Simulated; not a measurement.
# PdPtF6, r2SCAN with spin-orbit coupling: a self-consistent calculation at fixed positions

Program: an electronic-structure code (development build), plane waves with its own PAW datasets. The cell is strained, with displaced atoms. It was generated, and needn't be a real material.

## Input

Lengths are in Å, energies in eV and positions fractional. Keys for the starting density, mixing and convergence are left out.

```yaml
crystal:
  lattice:
    - [5.007805, -0.041951, -2.1e-05]
    - [-2.540233, 4.418757, -0.065652]
    - [0.0242, -3.003668, 4.837477]
  atoms:
    - { symbol: Pd, position: [0.981728, 0.987707, 0.960723], spin: 1, spin_axis: [0.00425, -0.5275, 0.84955] }
    - { symbol: Pt, position: [0.489302, 0.972103, 0.497822] }
    - { symbol: F, position: [0.249199, 0.128968, 0.718843] }
    - { symbol: F, position: [0.614535, 0.838661, 0.74622] }
    - { symbol: F, position: [0.911109, 0.47063, 0.736809] }
    - { symbol: F, position: [0.714662, 0.835914, 0.240001] }
    - { symbol: F, position: [0.460628, 0.166876, 0.2997] }
    - { symbol: F, position: [0.135497, 0.559217, 0.270242] }
kpoints:
  mp_grid: { grid: [5, 5, 4], shift: [0.5, 0.5, 0.0] }
magnetization:
  noncollinear: true
  spin_orbit: true
scf:
  occupations: { method: fermi_dirac }
hamiltonian:
  pseudopotentials: { kind: paw_fr }
  xc: r2scan
basis:
  ecutwfc: 500
```

## Result

- Free energy: -24341.3428 eV per cell, -3042.6678 eV per atom (its zero depends on the PAW datasets)
- Energy extrapolated to zero smearing: -24341.3423 eV per cell
- Valence electrons: 78
- k-points at the start of the run: 100
- Spin: spinor wavefunctions
- Total spin moment of the cell: about (0.0, -1.0, 1.7) μB

Electrons near each atom are the smooth valence density's integral over a sphere (radii in Å: Pd 1.40, Pt 1.40, F 0.96). The spheres may overlap, only waves up to 11 Å⁻¹ are summed, and the values aren't ionic charges. The spin moments are the program's own, under a smooth weight round each atom that overlaps its neighbours', so an atom can show some of a neighbour's spin and they needn't add up to the total.

| Atom | Electrons | Spin moment (x, y, z), μB |
|---|---|---|
| Pd 1 | 17.31 | 0.01, -0.71, 1.14 |
| Pt 2 | 18.01 | -0.02, -0.05, 0.08 |
| F 3 | 6.78 | 0.00, -0.07, 0.12 |
| F 4 | 6.84 | 0.00, -0.12, 0.19 |
| F 5 | 6.71 | 0.00, -0.07, 0.11 |
| F 6 | 6.74 | 0.00, -0.04, 0.07 |
| F 7 | 6.75 | -0.01, -0.03, 0.04 |
| F 8 | 6.92 | 0.00, -0.04, 0.07 |

Long-wave Fourier components of the smooth valence density, as the integral over the cell of the density times exp(-iG·r), in electrons:

| h k l | d, Å | Re | Im |
|---|---|---|---|
| 0 0 1 | 4.792 | -4.20 | 3.63 |
| 0 1 -1 | 4.239 | -2.53 | -2.87 |
| 1 -1 0 | 4.175 | -2.22 | 2.71 |
| 1 0 0 | 4.120 | -2.01 | 1.78 |
| 1 -1 1 | 3.766 | 27.8 | 7.21 |
| 1 0 -1 | 3.728 | 27.5 | -2.42 |
| 0 1 0 | 3.701 | 27.0 | 4.92 |
| 0 1 -2 | 2.824 | 17.4 | -4.88 |
| 1 -1 -1 | 2.759 | 19.6 | -3.10 |
| 1 0 1 | 2.743 | 19.3 | 9.47 |
| 1 -2 1 | 2.548 | 7.35 | 1.90 |
| 1 1 -1 | 2.511 | 3.15 | 3.07 |
| 2 -1 0 | 2.504 | 3.52 | 2.82 |
| 1 -1 2 | 2.420 | 3.12 | 1.00 |

This state isn't known to be the ground state.
